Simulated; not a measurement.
# In2Co3S2, PBE: a self-consistent calculation at fixed positions

Program: an electronic-structure code (development build), plane waves with its own PAW datasets. The cell is a slab in vacuum. It was generated, and needn't be a real material.

## Input

Lengths are in Å, energies in eV and positions fractional. Keys for the starting density, mixing and convergence are left out.

```yaml
crystal:
  lattice:
    - [5.452669, 0.0, 0.0]
    - [-2.656485, 8.919392, 0.0]
    - [0.0, 0.0, 18.78460753]
  atoms:
    - { symbol: In, position: [0.146143, 0.67085, 0.53870132] }
    - { symbol: Co, position: [0.64219, 0.192068, 0.52580018] }
    - { symbol: Co, position: [0.645995, 0.702121, 0.53071964] }
    - { symbol: Co, position: [0.539609, 0.912497, 0.4697625] }
    - { symbol: S, position: [0.273411, 0.019488, 0.49806582] }
    - { symbol: S, position: [0.04374, 0.309465, 0.54750186] }
    - { symbol: In, position: [0.521654, 0.410651, 0.45249814] }
kpoints:
  mp_grid: { grid: [4, 2, 1], shift: [0.5, 0.0, 0.0] }
magnetization:
  spin_polarized: false
scf:
  occupations: { method: fermi_dirac, width: 0.0638 }
  lower_state_search: "off"
hamiltonian:
  pseudopotentials: { kind: paw }
  xc: pbe
efield:
  axis: 3
  dipole_correction: true
  amplitude: 0.199
basis:
  ecutwfc: 420
```

## Result

- Free energy: -28370.9872 eV per cell, -4052.9982 eV per atom (its zero depends on the PAW datasets)
- Energy extrapolated to zero smearing: -28370.8422 eV per cell
- Valence electrons: 89
- k-points at the start of the run: 4
- Spin: not polarised

Electrons near each atom are the smooth valence density's integral over a sphere (radii in Å: In 1.40, Co 1.39, S 1.32). The spheres may overlap, only waves up to 11 Å⁻¹ are summed, and the values aren't ionic charges.

| Atom | Electrons |
|---|---|
| In 1 | 11.28 |
| Co 2 | 16.48 |
| Co 3 | 16.15 |
| Co 4 | 16.47 |
| S 5 | 5.35 |
| S 6 | 5.13 |
| In 7 | 11.26 |

Long-wave Fourier components of the smooth valence density, as its integral over the cell times exp(-iG·r), in electrons:

| h k l | d, Å | Re | Im |
|---|---|---|---|
| 0 0 1 | 18.785 | -85.8 | 3.73 |
| 0 0 2 | 9.392 | 76.8 | -7.11 |
| 0 1 0 | 8.919 | 2.51 | 7.15 |
| 0 1 1 | 8.057 | -4.71 | -8.77 |
| 0 1 -1 | 8.057 | -1.29 | -5.44 |
| 0 1 2 | 6.468 | 7.48 | 10.2 |
| 0 1 -2 | 6.468 | 1.15 | 3.65 |
| 0 0 3 | 6.261 | -63.7 | 9.84 |
| 1 0 0 | 5.226 | -33.7 | 14.9 |
| 1 -1 0 | 5.203 | -13.6 | 3.14 |
| 0 1 3 | 5.125 | -10.2 | -11.3 |
| 0 1 -3 | 5.125 | -1.85 | -1.74 |
| 1 0 1 | 5.035 | 32.0 | -9.40 |
| 1 0 -1 | 5.035 | 33.6 | -20.0 |

This state isn't known to be the ground state.
